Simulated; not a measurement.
# Na4Sb4, r2SCAN: a self-consistent calculation at fixed positions

Program: an electronic-structure code (development build), plane waves with its own PAW datasets. The cell is a known structure type with other elements put in, at an estimated volume. It was generated, and needn't be a real material.

## Input

Lengths are in Å, energies in eV and positions fractional. Keys for the starting density, mixing and convergence are left out.

```yaml
crystal:
  lattice:
    - [3.633384, 5.452603, 0.0]
    - [3.633384, -5.452603, 0.0]
    - [0.0, 0.0, -5.265627]
  atoms:
    - { symbol: Na, position: [0.368, 0.632, 0.75] }
    - { symbol: Na, position: [0.632, 0.368, 0.25] }
    - { symbol: Sb, position: [0.3, 0.124, 0.75] }
    - { symbol: Sb, position: [0.7, 0.876, 0.25] }
    - { symbol: Sb, position: [0.124, 0.3, 0.25] }
    - { symbol: Sb, position: [0.876, 0.7, 0.75] }
    - { symbol: Na, position: [0.814, 0.186, 0.75] }
    - { symbol: Na, position: [0.186, 0.814, 0.25] }
kpoints:
  mp_grid: { grid: [3, 3, 4], shift: [0.0, 0.0, 0.5] }
magnetization:
  spin_polarized: false
scf:
  occupations: { method: methfessel_paxton, width: 0.0355 }
  lower_state_search: "off"
hamiltonian:
  pseudopotentials: { kind: paw }
  xc: r2scan
basis:
  ecutwfc: 500
```

## Result

- Free energy: -31953.2179 eV per cell, -3994.1522 eV per atom (its zero depends on the PAW datasets)
- Energy extrapolated to zero smearing: -31953.2173 eV per cell
- Valence electrons: 96
- k-points at the start of the run: 8
- Spin: not polarised

Electrons near each atom are the smooth valence density's integral over a sphere (radii in Å: Na 1.40, Sb 1.40). The spheres may overlap, only waves up to 11 Å⁻¹ are summed, and the values aren't ionic charges.

| Atom | Electrons |
|---|---|
| Na 1 | 8.26 |
| Na 2 | 8.26 |
| Sb 3 | 13.04 |
| Sb 4 | 13.04 |
| Sb 5 | 13.04 |
| Sb 6 | 13.04 |
| Na 7 | 8.30 |
| Na 8 | 8.30 |

Long-wave Fourier components of the smooth valence density, as its integral over the cell times exp(-iG·r), in electrons:

| h k l | d, Å | Re | Im |
|---|---|---|---|
| 0 1 0 | 6.047 | 5.78 | 0.00 |
| 1 0 0 | 6.047 | 5.78 | 0.00 |
| 1 -1 0 | 5.453 | 9.99 | 0.00 |
| 0 1 1 | 3.971 | -2.67 | 0.00 |
| 0 1 -1 | 3.971 | 2.67 | 0.00 |
| 1 0 1 | 3.971 | 2.67 | 0.00 |
| 1 0 -1 | 3.971 | -2.67 | 0.00 |
| 1 -1 1 | 3.788 | 12.8 | 0.00 |
| 1 -1 -1 | 3.788 | -12.8 | 0.00 |
| 1 1 0 | 3.633 | -8.00 | 0.00 |
| 1 -2 0 | 3.251 | -2.77 | 0.00 |
| 2 -1 0 | 3.251 | -2.77 | 0.00 |
| 0 2 0 | 3.024 | -24.5 | 0.00 |
| 2 0 0 | 3.024 | -24.5 | 0.00 |

This state isn't known to be the ground state.
